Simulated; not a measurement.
# Cu2CaSSe, PBEsol: a self-consistent calculation at fixed positions

Program: an electronic-structure code (development build), plane waves with its own PAW datasets. The cell is a crystal's, with a point defect. It was generated, and needn't be a real material.

## Input

Lengths are in Å, energies in eV and positions fractional. Keys for the starting density, mixing and convergence are left out.

```yaml
crystal:
  lattice:
    - [2.063363, 3.609735, -0.018781]
    - [-2.095141, 3.628082, 0.012919]
    - [-0.052481, -0.005603, 6.836711]
  atoms:
    - { symbol: Cu, position: [0.325321, 0.340925, 0.3578], spin: 1, spin_axis: [-0.81689, -0.46399, -0.34265] }
    - { symbol: Cu, position: [0.686164, 0.669427, 0.628288], spin: 1, spin_axis: [0.18203, -0.82597, -0.53352] }
    - { symbol: Ca, position: [0.00643, 0.992522, 0.013553] }
    - { symbol: S, position: [0.313627, 0.36332, 0.742386] }
    - { symbol: Se, position: [0.686557, 0.679766, 0.258629] }
kpoints:
  mp_grid: { grid: [5, 5, 3], shift: [0.5, 0.5, 0.5] }
magnetization:
  noncollinear: true
  spin_orbit: false
scf:
  occupations: { method: gaussian, width: 0.1778 }
hamiltonian:
  pseudopotentials: { kind: paw }
  xc: pbesol
basis:
  ecutwfc: 420
```

## Result

- Free energy: -21284.2627 eV per cell, -4256.8525 eV per atom (its zero depends on the PAW datasets)
- Energy extrapolated to zero smearing: -21284.2627 eV per cell
- Valence electrons: 70
- k-points at the start of the run: 38
- Spin: spinor wavefunctions, with every site's spin moment under 0.01 μB

Electrons near each atom are the smooth valence density's integral over a sphere (radii in Å: Cu 1.40, Ca 1.40, S 1.32, Se 1.40). The spheres may overlap, only waves up to 11 Å⁻¹ are summed, and the values aren't ionic charges.

| Atom | Electrons |
|---|---|
| Cu 1 | 18.46 |
| Cu 2 | 18.38 |
| Ca 3 | 8.41 |
| S 4 | 5.30 |
| Se 5 | 15.24 |

Long-wave Fourier components of the smooth valence density, as its integral over the cell times exp(-iG·r), in electrons:

| h k l | d, Å | Re | Im |
|---|---|---|---|
| 0 0 1 | 6.836 | -16.1 | -11.3 |
| 0 1 0 | 3.619 | -17.1 | 9.20 |
| 1 1 0 | 3.619 | -20.7 | -4.69 |
| 1 0 0 | 3.592 | -12.8 | 8.21 |
| 0 0 2 | 3.418 | -12.8 | -0.46 |
| 0 1 1 | 3.215 | 9.48 | 2.16 |
| 1 1 -1 | 3.201 | 9.78 | -4.53 |
| 1 0 -1 | 3.198 | 21.7 | -5.75 |
| 1 1 1 | 3.196 | 24.9 | 5.44 |
| 0 1 -1 | 3.182 | 23.0 | -4.84 |
| 1 0 1 | 3.161 | 7.02 | 1.98 |
| 0 1 2 | 2.501 | 33.2 | -6.82 |
| 1 0 -2 | 2.494 | -12.1 | -3.38 |
| 1 1 -2 | 2.487 | 34.2 | 3.21 |

This state isn't known to be the ground state.
